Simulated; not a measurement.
# O8Gd2V2, a composed functional: a self-consistent calculation at fixed positions

Program: an electronic-structure code (development build), plane waves with its own PAW datasets. The cell is a known structure type with other elements put in, at an estimated volume. It was generated, and needn't be a real material.

## Input

Lengths are in Å, energies in eV and positions fractional. Keys for the starting density, mixing and convergence are left out.

```yaml
crystal:
  lattice:
    - [-3.632566, 3.632566, 3.210471]
    - [3.632566, -3.632566, 3.210471]
    - [3.632566, 3.632566, -3.210471]
  atoms:
    - { symbol: O, position: [0.509, 0.324, 0.185] }
    - { symbol: O, position: [0.074, 0.389, 0.315] }
    - { symbol: O, position: [0.139, 0.324, 0.815] }
    - { symbol: O, position: [0.074, 0.759, 0.685] }
    - { symbol: O, position: [0.241, 0.926, 0.315] }
    - { symbol: O, position: [0.676, 0.491, 0.815] }
    - { symbol: O, position: [0.611, 0.926, 0.685] }
    - { symbol: O, position: [0.676, 0.861, 0.185] }
    - { symbol: Gd, position: [0.0, 0.0, 0.0] }
    - { symbol: Gd, position: [0.75, 0.25, 0.5] }
    - { symbol: V, position: [0.5, 0.5, 0.0] }
    - { symbol: V, position: [0.25, 0.75, 0.5] }
kpoints:
  mp_grid: { grid: [4, 4, 4], shift: [0.0, 0.0, 0.0] }
magnetization:
  spin_polarized: false
scf:
  occupations: { method: fermi_dirac }
  lower_state_search: "off"
hamiltonian:
  pseudopotentials: { kind: paw }
  xc: { exchange: { pbe: 0.79, b88: 0.21 }, correlation: pbe }
basis:
  ecutwfc: 420
```

## Result

- Free energy: -29046.1311 eV per cell, -2420.5109 eV per atom (its zero depends on the PAW datasets)
- Energy extrapolated to zero smearing: -29045.2903 eV per cell
- Valence electrons: 110
- k-points at the start of the run: 13
- Spin: not polarised

Electrons near each atom are the smooth valence density's integral over a sphere (radii in Å: O 0.95, Gd 1.40, V 1.40). The spheres may overlap, only waves up to 11 Å⁻¹ are summed, and the values aren't ionic charges.

| Atom | Electrons |
|---|---|
| O 1 | 5.69 |
| O 2 | 5.69 |
| O 3 | 5.69 |
| O 4 | 5.69 |
| O 5 | 5.69 |
| O 6 | 5.69 |
| O 7 | 5.69 |
| O 8 | 5.69 |
| Gd 9 | 15.79 |
| Gd 10 | 15.79 |
| V 11 | 14.25 |
| V 12 | 14.25 |

Long-wave Fourier components of the smooth valence density, as its integral over the cell times exp(-iG·r), in electrons:

| h k l | d, Å | Re | Im |
|---|---|---|---|
| 0 1 0 | 4.811 | 2.59 | -2.59 |
| 0 1 -1 | 4.811 | 2.59 | 2.59 |
| 1 0 0 | 4.811 | 2.59 | 2.59 |
| 1 0 -1 | 4.811 | 2.59 | -2.59 |
| 1 -1 1 | 3.633 | 48.6 | 0.00 |
| 1 -1 -1 | 3.633 | 48.6 | 0.00 |
| 0 1 1 | 2.899 | -5.16 | -5.16 |
| 0 1 -2 | 2.899 | -5.16 | 5.16 |
| 1 0 1 | 2.899 | -5.16 | 5.16 |
| 1 0 -2 | 2.899 | -5.16 | -5.16 |
| 1 -2 0 | 2.899 | -5.16 | 5.16 |
| 1 -2 1 | 2.899 | -5.16 | -5.16 |
| 2 -1 0 | 2.899 | -5.16 | 5.16 |
| 2 -1 -1 | 2.899 | -5.16 | -5.16 |

This state isn't known to be the ground state.
